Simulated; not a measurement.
# Te2RuV2O10, PBE: a self-consistent calculation at fixed positions

Program: an electronic-structure code (development build), plane waves with its own PAW datasets. The cell is a known structure type with other elements put in, then strained and with its atoms displaced. It was generated, and needn't be a real material.

## Input

Lengths are in Å, energies in eV and positions fractional. Keys for the starting density, mixing and convergence are left out.

```yaml
crystal:
  lattice:
    - [4.924409, 0.00533, -0.032862]
    - [2.028138, 6.286793, 0.059861]
    - [2.319235, -0.030273, 6.353601]
  atoms:
    - { symbol: Te, position: [0.277371, 0.915795, 0.223193] }
    - { symbol: Te, position: [0.716307, 0.093279, 0.766325] }
    - { symbol: Ru, position: [0.997943, 0.49981, 0.000698] }
    - { symbol: V, position: [0.361453, 0.389052, 0.370084] }
    - { symbol: V, position: [0.643306, 0.605891, 0.6335] }
    - { symbol: O, position: [0.395206, 0.6779, 0.425592] }
    - { symbol: O, position: [0.599686, 0.325231, 0.578999] }
    - { symbol: O, position: [0.709697, 0.826806, 0.03466] }
    - { symbol: O, position: [0.303615, 0.169781, 0.960993] }
    - { symbol: O, position: [0.282473, 0.112442, 0.408667] }
    - { symbol: O, position: [0.71868, 0.88723, 0.587918] }
    - { symbol: O, position: [0.655047, 0.348066, 0.140262] }
    - { symbol: O, position: [0.351835, 0.649801, 0.855476] }
    - { symbol: O, position: [0.040605, 0.530183, 0.292737] }
    - { symbol: O, position: [0.959138, 0.469413, 0.702005] }
kpoints:
  mp_grid: { grid: [4, 3, 3], shift: [0.0, 0.0, 0.5] }
magnetization:
  spin_polarized: false
scf:
  occupations: { method: fermi_dirac }
  lower_state_search: "off"
hamiltonian:
  pseudopotentials: { kind: paw }
  xc: pbe
basis:
  ecutwfc: 420
```

## Result

- Free energy: -31335.4245 eV per cell, -2089.0283 eV per atom (its zero depends on the PAW datasets)
- Energy extrapolated to zero smearing: -31335.3702 eV per cell
- Valence electrons: 134
- k-points at the start of the run: 19
- Spin: not polarised

Electrons near each atom are the smooth valence density's integral over a sphere (radii in Å: Te 1.40, Ru 1.40, V 1.40, O 0.95). The spheres may overlap, only waves up to 11 Å⁻¹ are summed, and the values aren't ionic charges.

| Atom | Electrons |
|---|---|
| Te 1 | 14.25 |
| Te 2 | 14.42 |
| Ru 3 | 14.94 |
| V 4 | 13.49 |
| V 5 | 13.79 |
| O 6 | 5.69 |
| O 7 | 5.76 |
| O 8 | 5.62 |
| O 9 | 5.67 |
| O 10 | 5.70 |
| O 11 | 5.70 |
| O 12 | 5.65 |
| O 13 | 5.68 |
| O 14 | 5.65 |
| O 15 | 5.69 |

Long-wave Fourier components of the smooth valence density, as its integral over the cell times exp(-iG·r), in electrons:

| h k l | d, Å | Re | Im |
|---|---|---|---|
| 0 0 1 | 6.369 | -2.43 | 0.45 |
| 0 1 0 | 6.285 | -17.2 | -0.86 |
| 0 1 1 | 4.488 | 3.49 | -0.17 |
| 0 1 -1 | 4.459 | 1.16 | 1.01 |
| 1 0 0 | 4.438 | -14.4 | 0.42 |
| 1 0 1 | 4.354 | -16.4 | -1.14 |
| 1 1 0 | 4.252 | -11.8 | -0.01 |
| 1 1 1 | 4.189 | -20.5 | -0.34 |
| 1 -1 0 | 3.213 | -9.30 | -1.56 |
| 1 0 -1 | 3.193 | 46.7 | 0.65 |
| 0 0 2 | 3.184 | -2.34 | -1.42 |
| 1 -1 1 | 3.175 | -34.3 | -1.10 |
| 0 2 0 | 3.142 | 18.2 | -0.35 |
| 1 1 -1 | 3.117 | -5.02 | -1.08 |

This state isn't known to be the ground state.
